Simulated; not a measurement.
# ZnFe2Sb2, r2SCAN: a self-consistent calculation at fixed positions

Program: an electronic-structure code (development build), plane waves with its own PAW datasets. The cell is a crystal's, with a point defect. It was generated, and needn't be a real material.

## Input

Lengths are in Å, energies in eV and positions fractional. Keys for the starting density, mixing and convergence are left out.

```yaml
crystal:
  lattice:
    - [-2.897599, 5.511771, 2.797493]
    - [2.772746, -0.040235, 2.753111]
    - [2.828588, 2.769418, -0.096077]
  atoms:
    - { symbol: Zn, position: [0.349917, 0.187387, 0.771045] }
    - { symbol: Fe, position: [0.179604, 0.379298, 0.297265] }
    - { symbol: Fe, position: [0.643492, 0.81953, 0.258091] }
    - { symbol: Sb, position: [0.994017, 0.925435, 0.004884] }
    - { symbol: Sb, position: [0.498168, 0.545996, 0.00337] }
kpoints:
  mp_grid: { grid: [3, 5, 5], shift: [0.0, 0.5, 0.0] }
magnetization:
  spin_polarized: false
scf:
  occupations: { method: cold, width: 0.0281 }
  lower_state_search: "off"
hamiltonian:
  pseudopotentials: { kind: paw }
  xc: r2scan
basis:
  ecutwfc: 500
```

## Result

- Free energy: -25288.5317 eV per cell, -5057.7063 eV per atom (its zero depends on the PAW datasets)
- Energy extrapolated to zero smearing: -25288.5316 eV per cell
- Valence electrons: 74
- k-points at the start of the run: 38
- Spin: not polarised

Electrons near each atom are the smooth valence density's integral over a sphere (radii in Å: Zn 1.40, Fe 1.40, Sb 1.40). The spheres may overlap, only waves up to 11 Å⁻¹ are summed, and the values aren't ionic charges.

| Atom | Electrons |
|---|---|
| Zn 1 | 12.05 |
| Fe 2 | 16.42 |
| Fe 3 | 16.22 |
| Sb 4 | 13.46 |
| Sb 5 | 14.05 |

Long-wave Fourier components of the smooth valence density, as its integral over the cell times exp(-iG·r), in electrons:

| h k l | d, Å | Re | Im |
|---|---|---|---|
| 1 0 0 | 6.513 | -9.25 | -10.3 |
| 1 0 1 | 3.388 | 4.29 | -0.66 |
| 0 1 0 | 3.374 | -1.05 | 1.57 |
| 0 1 1 | 3.355 | 13.6 | 14.7 |
| 0 0 1 | 3.310 | 16.2 | -15.4 |
| 2 0 0 | 3.257 | 5.63 | -11.7 |
| 1 -1 0 | 3.225 | 31.3 | 13.5 |
| 1 1 1 | 3.163 | 19.1 | 14.4 |
| 1 -1 -1 | 2.830 | -11.8 | -0.97 |
| 1 1 0 | 2.810 | -13.5 | 5.10 |
| 2 0 1 | 2.772 | -7.92 | 11.1 |
| 1 0 -1 | 2.648 | -7.09 | 4.10 |
| 2 -1 0 | 2.568 | -7.84 | -5.60 |
| 2 1 1 | 2.514 | -1.45 | 2.06 |

This state isn't known to be the ground state.
